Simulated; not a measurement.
# Tb2B6Re2, PBE: a self-consistent calculation at fixed positions

Program: an electronic-structure code (development build), plane waves with its own PAW datasets. The cell is a known structure type with other elements put in, at an estimated volume. It was generated, and needn't be a real material.

## Input

Lengths are in Å, energies in eV and positions fractional. Keys for the starting density, mixing and convergence are left out.

```yaml
crystal:
  lattice:
    - [5.17305293, 0.0, 0.0]
    - [-2.58652646, 4.47999796, 0.0]
    - [0.0, 0.0, 5.18526565]
  atoms:
    - { symbol: Tb, position: [0.3333, 0.6667, 0.25], spin: 6.0 }
    - { symbol: Tb, position: [0.6666, 0.3333, 0.75], spin: 6.0 }
    - { symbol: B, position: [0.774, 0.548, 0.25] }
    - { symbol: B, position: [0.226, 0.774, 0.75] }
    - { symbol: B, position: [0.452, 0.226, 0.25] }
    - { symbol: B, position: [0.226, 0.452, 0.75] }
    - { symbol: B, position: [0.774, 0.226, 0.25] }
    - { symbol: B, position: [0.548, 0.774, 0.75] }
    - { symbol: Re, position: [0.0, 0.0, 0.0], spin: 2.0 }
    - { symbol: Re, position: [0.0, 0.0, 0.5], spin: 2.0 }
kpoints:
  mp_grid: { grid: [4, 4, 4], shift: [0.0, 0.0, 0.5] }
magnetization:
  spin_polarized: true
scf:
  occupations: { method: fermi_dirac }
hamiltonian:
  pseudopotentials: { kind: paw }
  xc: pbe
basis:
  ecutwfc: 420
```

## Result

- Free energy: -42563.2576 eV per cell, -4256.3258 eV per atom (its zero depends on the PAW datasets)
- Energy extrapolated to zero smearing: -42563.1096 eV per cell
- Valence electrons: 86
- k-points at the start of the run: 14
- Spin: collinear
- Total spin moment of the cell: about 11.8 μB

Electrons near each atom are the smooth valence density's integral over a sphere (radii in Å: Tb 1.40, B 1.15, Re 1.40). The spheres may overlap, only waves up to 11 Å⁻¹ are summed, and the values aren't ionic charges. The spin moments are the program's own, from other spheres that don't overlap.

| Atom | Electrons | Spin moment, μB |
|---|---|---|
| Tb 1 | 16.90 | 5.99 |
| Tb 2 | 16.90 | 5.99 |
| B 3 | 3.23 | -0.01 |
| B 4 | 3.23 | -0.01 |
| B 5 | 3.23 | -0.01 |
| B 6 | 3.23 | -0.01 |
| B 7 | 3.23 | -0.01 |
| B 8 | 3.23 | -0.01 |
| Re 9 | 13.76 | -0.04 |
| Re 10 | 13.76 | -0.04 |

Long-wave Fourier components of the smooth valence density, as its integral over the cell times exp(-iG·r), in electrons:

| h k l | d, Å | Re | Im |
|---|---|---|---|
| 0 1 0 | 4.480 | 4.94 | 0.00 |
| 1 0 0 | 4.480 | 4.94 | 0.00 |
| 1 -1 0 | 4.480 | 4.94 | 0.00 |
| 0 1 1 | 3.390 | 16.2 | 0.00 |
| 0 1 -1 | 3.390 | -16.2 | 0.00 |
| 1 -1 1 | 3.390 | 16.2 | 0.01 |
| 1 -1 -1 | 3.390 | -16.2 | -0.01 |
| 1 0 1 | 3.390 | -16.2 | -0.01 |
| 1 0 -1 | 3.390 | 16.2 | 0.01 |
| 0 0 2 | 2.593 | -13.2 | 0.00 |
| 1 -2 0 | 2.587 | 34.0 | 0.01 |
| 1 1 0 | 2.587 | 34.0 | 0.01 |
| 2 -1 0 | 2.587 | 34.0 | 0.01 |
| 0 1 2 | 2.244 | 20.8 | 0.00 |

This state isn't known to be the ground state. An open f shell has many self-consistent states, and a run often ends in a higher one.
